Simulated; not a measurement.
# PtO2Ca2Br2, PBE: a self-consistent calculation at fixed positions

Program: an electronic-structure code (development build), plane waves with its own PAW datasets. The cell is a known structure type with other elements put in, at an estimated volume. It was generated, and needn't be a real material.

## Input

Lengths are in Å, energies in eV and positions fractional. Keys for the starting density, mixing and convergence are left out.

```yaml
crystal:
  lattice:
    - [0.0, 3.955569, 0.0]
    - [3.955569, 0.0, 0.0]
    - [1.977784, 1.977784, -8.811476]
  atoms:
    - { symbol: Pt, position: [0.0, 0.0, 0.0] }
    - { symbol: O, position: [0.5, 0.0, 0.0] }
    - { symbol: O, position: [0.0, 0.5, 0.0] }
    - { symbol: Ca, position: [0.4097, 0.4097, 0.1806] }
    - { symbol: Ca, position: [0.5903, 0.5903, 0.8194] }
    - { symbol: Br, position: [0.1707, 0.1707, 0.6586] }
    - { symbol: Br, position: [0.8293, 0.8293, 0.3414] }
kpoints:
  mp_grid: { grid: [5, 5, 2], shift: [0.5, 0.5, 0.0] }
magnetization:
  spin_polarized: false
scf:
  occupations: { method: fermi_dirac }
  lower_state_search: "off"
hamiltonian:
  pseudopotentials: { kind: paw }
  xc: pbe
basis:
  ecutwfc: 420
```

## Result

- Free energy: -22864.1360 eV per cell, -3266.3051 eV per atom (its zero depends on the PAW datasets)
- Energy extrapolated to zero smearing: -22864.1089 eV per cell
- Valence electrons: 64
- k-points at the start of the run: 18
- Spin: not polarised

Electrons near each atom are the smooth valence density's integral over a sphere (radii in Å: Pt 1.40, O 0.95, Ca 1.40, Br 1.40). The spheres may overlap, only waves up to 11 Å⁻¹ are summed, and the values aren't ionic charges.

| Atom | Electrons |
|---|---|
| Pt 1 | 17.54 |
| O 2 | 5.77 |
| O 3 | 5.77 |
| Ca 4 | 8.41 |
| Ca 5 | 8.41 |
| Br 6 | 6.10 |
| Br 7 | 6.10 |

Long-wave Fourier components of the smooth valence density, as its integral over the cell times exp(-iG·r), in electrons:

| h k l | d, Å | Re | Im |
|---|---|---|---|
| 0 0 1 | 8.812 | 29.2 | 0.00 |
| 0 0 2 | 4.406 | 11.5 | 0.00 |
| 0 1 0 | 3.860 | 5.79 | 0.00 |
| 0 1 1 | 3.860 | 5.79 | 0.00 |
| 1 0 0 | 3.860 | 5.79 | 0.00 |
| 1 0 1 | 3.860 | 5.79 | 0.00 |
| 0 1 -1 | 3.281 | 6.40 | 0.00 |
| 1 0 -1 | 3.281 | 6.40 | 0.00 |
| 0 1 2 | 3.281 | 6.40 | 0.00 |
| 1 0 2 | 3.281 | 6.40 | 0.00 |
| 0 0 3 | 2.937 | 13.9 | 0.00 |
| 1 1 1 | 2.797 | 17.1 | 0.00 |
| 1 -1 0 | 2.797 | 17.1 | 0.00 |
| 1 1 2 | 2.666 | 3.36 | 0.00 |

This state isn't known to be the ground state.
